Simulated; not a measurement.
# Ir2O4, r2SCAN +U with spin-orbit coupling: a self-consistent calculation at fixed positions

Program: an electronic-structure code (development build), plane waves with its own PAW datasets. The cell is a known structure type with other elements put in, at an estimated volume. It was generated, and needn't be a real material.

## Input

Lengths are in Å, energies in eV and positions fractional. Keys for the starting density, mixing and convergence are left out.

```yaml
crystal:
  lattice:
    - [4.57646709, 0.0, 0.0]
    - [0.0, 4.57646709, 0.0]
    - [0.0, 0.0, 3.00834831]
  atoms:
    - { symbol: Ir, position: [0.0, 0.0, 0.0] }
    - { symbol: Ir, position: [0.5, 0.5, 0.5] }
    - { symbol: O, position: [0.304, 0.304, 0.0] }
    - { symbol: O, position: [0.696, 0.696, 0.0] }
    - { symbol: O, position: [0.804, 0.196, 0.5] }
    - { symbol: O, position: [0.196, 0.804, 0.5] }
kpoints:
  mp_grid: { grid: [4, 4, 6], shift: [0.5, 0.5, 0.5] }
magnetization:
  noncollinear: true
  spin_orbit: true
scf:
  occupations: { method: fermi_dirac }
hamiltonian:
  pseudopotentials: { kind: paw_fr }
  xc: r2scan
  hubbard:
    projectors: all-electron-ortho-atomic
    sites: [{ species: Ir, l: d, u_eff: 2.48 }]
basis:
  ecutwfc: 500
```

## Result

- Free energy: -26113.6614 eV per cell, -4352.2769 eV per atom (its zero depends on the PAW datasets)
- Energy extrapolated to zero smearing: -26113.6196 eV per cell
- Valence electrons: 58
- k-points at the start of the run: 9
- Spin: spinor wavefunctions, with every site's spin moment under 0.01 μB

Electrons near each atom are the smooth valence density's integral over a sphere (radii in Å: Ir 1.40, O 0.95). The spheres may overlap, only waves up to 11 Å⁻¹ are summed, and the values aren't ionic charges.

| Atom | Electrons |
|---|---|
| Ir 1 | 16.70 |
| Ir 2 | 16.70 |
| O 3 | 5.83 |
| O 4 | 5.83 |
| O 5 | 5.83 |
| O 6 | 5.83 |

Eigenvalues of the Hubbard occupation matrices (spin and orbital together):

- Ir 1 5d: 0.40 0.40 0.41 0.41 0.78 0.78 0.94 0.94 0.98 0.98
- Ir 2 5d: 0.40 0.40 0.41 0.41 0.78 0.78 0.94 0.94 0.98 0.98

Long-wave Fourier components of the smooth valence density, as its integral over the cell times exp(-iG·r), in electrons:

| h k l | d, Å | Re | Im |
|---|---|---|---|
| 1 1 0 | 3.236 | 22.9 | 0.00 |
| 1 -1 0 | 3.236 | 22.9 | 0.00 |
| 0 1 1 | 2.514 | 11.0 | 0.00 |
| 0 1 -1 | 2.514 | 11.0 | 0.00 |
| 1 0 1 | 2.514 | 11.0 | 0.00 |
| 1 0 -1 | 2.514 | 11.0 | 0.00 |
| 0 2 0 | 2.288 | 3.35 | 0.00 |
| 2 0 0 | 2.288 | 3.35 | 0.00 |
| 1 1 1 | 2.203 | -12.0 | 0.00 |
| 1 1 -1 | 2.203 | -12.0 | 0.00 |
| 1 -1 1 | 2.203 | 12.0 | 0.00 |
| 1 -1 -1 | 2.203 | 12.0 | 0.00 |
| 1 2 0 | 2.047 | 7.41 | 0.00 |
| 1 -2 0 | 2.047 | -7.41 | 0.00 |

This state isn't known to be the ground state.
